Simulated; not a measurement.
# HoB2Rh3, PBE0: a self-consistent calculation at fixed positions

Program: an electronic-structure code (development build), plane waves with its own PAW datasets. The cell is a known structure type with other elements put in, at an estimated volume. It was generated, and needn't be a real material.

## Input

Lengths are in Å, energies in eV and positions fractional. Keys for the starting density, mixing and convergence are left out.

```yaml
crystal:
  lattice:
    - [2.736211, 4.739252, 0.0]
    - [-2.736211, 4.739252, 0.0]
    - [0.0, 0.0, 3.020545]
  atoms:
    - { symbol: Ho, position: [0.0, 0.0, 0.0] }
    - { symbol: B, position: [0.3333, 0.3334, 0.0] }
    - { symbol: B, position: [0.6666, 0.6667, 0.0] }
    - { symbol: Rh, position: [0.5, 0.5, 0.5] }
    - { symbol: Rh, position: [0.5, 0.0, 0.5] }
    - { symbol: Rh, position: [0.0, 0.5, 0.5] }
kpoints:
  mp_grid: { grid: [2, 2, 4], shift: [0, 0, 0] }
magnetization:
  spin_polarized: false
scf:
  occupations: { method: fermi_dirac }
hamiltonian:
  pseudopotentials: { kind: paw }
  xc: pbe0
basis:
  ecutwfc: 420
```

## Result

The hybrid ran on the mesh above. Its free energy and density were then corrected to a 4×4×6 mesh, by adding the change that a PBE run showed between the two meshes.

- Free energy: -30842.3849 eV per cell, -5140.3975 eV per atom (its zero depends on the PAW datasets)
- Valence electrons: 78
- Spin: not polarised

Electrons near each atom are the smooth valence density's integral over a sphere (radii in Å: Ho 1.40, B 1.15, Rh 1.40). The spheres may overlap, only waves up to 11 Å⁻¹ are summed, and the values aren't ionic charges.

| Atom | Electrons |
|---|---|
| Ho 1 | 18.85 |
| B 2 | 3.03 |
| B 3 | 3.03 |
| Rh 4 | 16.72 |
| Rh 5 | 16.70 |
| Rh 6 | 16.70 |

Long-wave Fourier components of the smooth valence density, as its integral over the cell times exp(-iG·r), in electrons:

| h k l | d, Å | Re | Im |
|---|---|---|---|
| 0 1 0 | 4.739 | 0.87 | 0.00 |
| 1 0 0 | 4.739 | 0.87 | 0.00 |
| 1 1 0 | 4.739 | 0.90 | 0.00 |
| 0 0 1 | 3.021 | -16.1 | 0.00 |
| 1 -1 0 | 2.736 | 4.78 | 0.00 |
| 1 2 0 | 2.736 | 4.76 | 0.00 |
| 2 1 0 | 2.736 | 4.76 | 0.00 |
| 0 1 1 | 2.547 | 20.0 | 0.00 |
| 0 1 -1 | 2.547 | 20.0 | 0.00 |
| 1 0 1 | 2.547 | 20.0 | 0.00 |
| 1 0 -1 | 2.547 | 20.0 | 0.00 |
| 1 1 1 | 2.547 | 20.0 | 0.00 |
| 1 1 -1 | 2.547 | 20.0 | 0.00 |
| 0 2 0 | 2.370 | 35.4 | 0.00 |

A later search on this cell and these settings reached a lower state, so the state above isn't the ground state.
